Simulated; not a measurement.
# Rb2Pa2F12, a composed functional: a self-consistent calculation at fixed positions

Program: an electronic-structure code (development build), plane waves with its own PAW datasets. The cell is strained, with displaced atoms. It was generated, and needn't be a real material.

## Input

Lengths are in Å, energies in eV and positions fractional. Keys for the starting density, mixing and convergence are left out.

```yaml
crystal:
  lattice:
    - [4.134347, 6.079389, -0.115467]
    - [4.077984, -6.041666, 0.074448]
    - [0.02987, 0.092562, -5.911171]
  atoms:
    - { symbol: Rb, position: [0.241416, 0.750919, 0.561268] }
    - { symbol: Rb, position: [0.744385, 0.243798, 0.458196] }
    - { symbol: Pa, position: [0.501485, 0.004173, 0.993356] }
    - { symbol: Pa, position: [0.985819, 0.479071, 0.996771] }
    - { symbol: F, position: [0.430639, 0.576131, 0.84422] }
    - { symbol: F, position: [0.068948, 0.926107, 0.860181] }
    - { symbol: F, position: [0.592484, 0.4413, 0.140297] }
    - { symbol: F, position: [0.936571, 0.066566, 0.145314] }
    - { symbol: F, position: [0.691231, 0.933469, 0.76011] }
    - { symbol: F, position: [0.813502, 0.55759, 0.738089] }
    - { symbol: F, position: [0.936365, 0.686424, 0.242349] }
    - { symbol: F, position: [0.582794, 0.806925, 0.232244] }
    - { symbol: F, position: [0.308152, 0.062268, 0.271347] }
    - { symbol: F, position: [0.185193, 0.423348, 0.25426] }
    - { symbol: F, position: [0.058486, 0.310869, 0.749951] }
    - { symbol: F, position: [0.433526, 0.193454, 0.723111] }
kpoints:
  mp_grid: { grid: [3, 3, 3], shift: [0.0, 0.5, 0.0] }
magnetization:
  spin_polarized: false
scf:
  occupations: { method: fermi_dirac, width: 0.0289 }
  lower_state_search: "off"
hamiltonian:
  pseudopotentials: { kind: paw }
  xc: { exchange: pbe, correlation: pbe }
basis:
  ecutwfc: 420
```

## Result

- Free energy: -43538.2063 eV per cell, -2721.1379 eV per atom (its zero depends on the PAW datasets)
- Energy extrapolated to zero smearing: -43538.2044 eV per cell
- Valence electrons: 128
- k-points at the start of the run: 14
- Spin: not polarised

Electrons near each atom are the smooth valence density's integral over a sphere (radii in Å: Rb 1.40, Pa 1.40, F 0.96). The spheres may overlap, only waves up to 11 Å⁻¹ are summed, and the values aren't ionic charges.

| Atom | Electrons |
|---|---|
| Rb 1 | 7.50 |
| Rb 2 | 7.51 |
| Pa 3 | 9.53 |
| Pa 4 | 9.63 |
| F 5 | 6.53 |
| F 6 | 6.53 |
| F 7 | 6.53 |
| F 8 | 6.52 |
| F 9 | 6.64 |
| F 10 | 6.63 |
| F 11 | 6.62 |
| F 12 | 6.59 |
| F 13 | 6.61 |
| F 14 | 6.60 |
| F 15 | 6.67 |
| F 16 | 6.61 |

Long-wave Fourier components of the smooth valence density, as the integral over the cell of the density times exp(-iG·r), in electrons:

| h k l | d, Å | Re | Im |
|---|---|---|---|
| 1 0 0 | 6.826 | 1.60 | 2.43 |
| 0 1 0 | 6.769 | -0.04 | -1.20 |
| 1 -1 0 | 6.058 | -13.5 | -0.80 |
| 0 0 1 | 5.909 | 20.4 | 1.55 |
| 1 0 1 | 4.526 | 1.00 | 1.69 |
| 0 1 -1 | 4.472 | -0.96 | 2.26 |
| 0 1 1 | 4.431 | 0.93 | 1.30 |
| 1 0 -1 | 4.412 | 1.27 | 3.99 |
| 1 -1 1 | 4.298 | 5.68 | 0.25 |
| 1 -1 -1 | 4.165 | 6.93 | 5.01 |
| 1 1 0 | 4.106 | -13.1 | -2.55 |
| 2 -1 0 | 3.637 | -0.83 | -0.11 |
| 1 -2 0 | 3.611 | 0.69 | -1.77 |
| 2 0 0 | 3.413 | 14.2 | -1.59 |

This state isn't known to be the ground state.
